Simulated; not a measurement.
# I2O4Sr2Bi2, PBE: a self-consistent calculation at fixed positions

Program: an electronic-structure code (development build), plane waves with its own PAW datasets. The cell matches entry 1533335 of the Crystallography Open Database, at 0.979 times its volume per atom.

## Input

Lengths are in Å, energies in eV and positions fractional. Keys for the starting density, mixing and convergence are left out.

```yaml
crystal:
  lattice:
    - [5.830218, 0.0, 0.0]
    - [2.915109, -6.718705, 0.0]
    - [0.0, 0.0, -5.695193]
  atoms:
    - { symbol: I, position: [0.7445, 0.511, 0.75] }
    - { symbol: I, position: [0.2555, 0.489, 0.25] }
    - { symbol: O, position: [0.247, 0.0, 0.0] }
    - { symbol: O, position: [0.753, 0.0, 0.5] }
    - { symbol: O, position: [0.753, 0.0, 0.0] }
    - { symbol: O, position: [0.247, 0.0, 0.5] }
    - { symbol: Sr, position: [0.405, 0.19, 0.75] }
    - { symbol: Sr, position: [0.595, 0.81, 0.25] }
    - { symbol: Bi, position: [0.0739, 0.8522, 0.75] }
    - { symbol: Bi, position: [0.9261, 0.1478, 0.25] }
kpoints:
  mp_grid: { grid: [4, 3, 3], shift: [0.0, 0.5, 0.0] }
magnetization:
  spin_polarized: false
scf:
  occupations: { method: fermi_dirac }
  lower_state_search: "off"
hamiltonian:
  pseudopotentials: { kind: paw }
  xc: pbe
basis:
  ecutwfc: 420
```

## Result

- Free energy: -49185.2142 eV per cell, -4918.5214 eV per atom (its zero depends on the PAW datasets)
- Energy extrapolated to zero smearing: -49185.2142 eV per cell
- Valence electrons: 108
- k-points at the start of the run: 14
- Spin: not polarised

Electrons near each atom are the smooth valence density's integral over a sphere (radii in Å: I 1.40, O 0.95, Sr 1.40, Bi 1.40). The spheres may overlap, only waves up to 11 Å⁻¹ are summed, and the values aren't ionic charges.

| Atom | Electrons |
|---|---|
| I 1 | 15.16 |
| I 2 | 15.16 |
| O 3 | 5.67 |
| O 4 | 5.67 |
| O 5 | 5.67 |
| O 6 | 5.67 |
| Sr 7 | 8.15 |
| Sr 8 | 8.15 |
| Bi 9 | 12.73 |
| Bi 10 | 12.73 |

Long-wave Fourier components of the smooth valence density, as its integral over the cell times exp(-iG·r), in electrons:

| h k l | d, Å | Re | Im |
|---|---|---|---|
| 0 1 0 | 6.719 | 14.2 | 0.00 |
| 1 0 0 | 5.348 | 8.07 | 0.00 |
| 1 1 0 | 5.348 | 8.07 | 0.00 |
| 0 1 1 | 4.344 | -6.52 | 0.00 |
| 0 1 -1 | 4.344 | 6.52 | 0.00 |
| 1 0 1 | 3.899 | -8.94 | 0.00 |
| 1 0 -1 | 3.899 | 8.94 | 0.00 |
| 1 1 1 | 3.899 | 8.94 | 0.00 |
| 1 1 -1 | 3.899 | -8.94 | 0.00 |
| 1 2 0 | 3.552 | 8.22 | 0.00 |
| 1 -1 0 | 3.552 | 8.22 | 0.00 |
| 0 2 0 | 3.359 | 28.6 | 0.00 |
| 1 2 1 | 3.014 | -45.0 | 0.00 |
| 1 2 -1 | 3.014 | 45.0 | 0.00 |

This state isn't known to be the ground state.
